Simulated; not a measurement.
# Cd2Fe2O6, RPBE with spin-orbit coupling: a self-consistent calculation at fixed positions

Program: an electronic-structure code (development build), plane waves with its own PAW datasets. The cell is a known structure type with other elements put in, at an estimated volume. It was generated, and needn't be a real material.

## Input

Lengths are in Å, energies in eV and positions fractional. Keys for the starting density, mixing and convergence are left out.

```yaml
crystal:
  lattice:
    - [3.280189, 0.0, 0.0]
    - [-1.640094, 2.84073, 0.0]
    - [0.0, 0.0, 12.003696]
  atoms:
    - { symbol: Cd, position: [0.0, 0.0, 0.0] }
    - { symbol: Cd, position: [0.0, 0.0, 0.5] }
    - { symbol: Fe, position: [0.66667, 0.33333, 0.25] }
    - { symbol: Fe, position: [0.33333, 0.66667, 0.75] }
    - { symbol: O, position: [0.66667, 0.33333, 0.085] }
    - { symbol: O, position: [0.33333, 0.66667, 0.585] }
    - { symbol: O, position: [0.66667, 0.33333, 0.415] }
    - { symbol: O, position: [0.33333, 0.66667, 0.915] }
    - { symbol: O, position: [0.0, 0.0, 0.25] }
    - { symbol: O, position: [0.0, 0.0, 0.75] }
kpoints:
  mp_grid: { grid: [6, 6, 2], shift: [0.0, 0.0, 0.5] }
magnetization:
  noncollinear: true
  spin_orbit: true
scf:
  occupations: { method: fermi_dirac, width: 0.0717 }
hamiltonian:
  pseudopotentials: { kind: paw_fr }
  xc: rpbe
basis:
  ecutwfc: 420
```

## Result

- Free energy: -28908.9588 eV per cell, -2890.8959 eV per atom (its zero depends on the PAW datasets)
- Energy extrapolated to zero smearing: -28908.8166 eV per cell
- Valence electrons: 108
- k-points at the start of the run: 7
- Spin: spinor wavefunctions, with every site's spin moment under 0.01 μB

Electrons near each atom are the smooth valence density's integral over a sphere (radii in Å: Cd 1.40, Fe 1.40, O 0.95). The spheres may overlap, only waves up to 11 Å⁻¹ are summed, and the values aren't ionic charges.

| Atom | Electrons |
|---|---|
| Cd 1 | 19.11 |
| Cd 2 | 19.11 |
| Fe 3 | 16.38 |
| Fe 4 | 16.38 |
| O 5 | 5.65 |
| O 6 | 5.65 |
| O 7 | 5.65 |
| O 8 | 5.65 |
| O 9 | 5.67 |
| O 10 | 5.67 |

Long-wave Fourier components of the smooth valence density, as its integral over the cell times exp(-iG·r), in electrons:

| h k l | d, Å | Re | Im |
|---|---|---|---|
| 0 0 2 | 6.002 | 6.53 | 0.00 |
| 0 0 4 | 3.001 | 48.6 | 0.00 |
| 1 0 0 | 2.841 | 15.0 | 0.00 |
| 1 -1 0 | 2.841 | 15.0 | 0.00 |
| 0 1 0 | 2.841 | 15.0 | 0.00 |
| 1 0 1 | 2.764 | 26.1 | 0.00 |
| 1 0 -1 | 2.764 | -26.1 | 0.00 |
| 1 -1 1 | 2.764 | -26.1 | 0.00 |
| 1 -1 -1 | 2.764 | 26.1 | 0.00 |
| 0 1 1 | 2.764 | -26.1 | 0.00 |
| 0 1 -1 | 2.764 | 26.1 | 0.00 |
| 1 0 2 | 2.568 | 22.5 | 0.00 |
| 1 0 -2 | 2.568 | 22.5 | 0.00 |
| 1 -1 2 | 2.568 | 22.5 | 0.00 |

A later search on this cell and these settings reached a state 186 meV per atom lower, so the state above isn't the ground state.
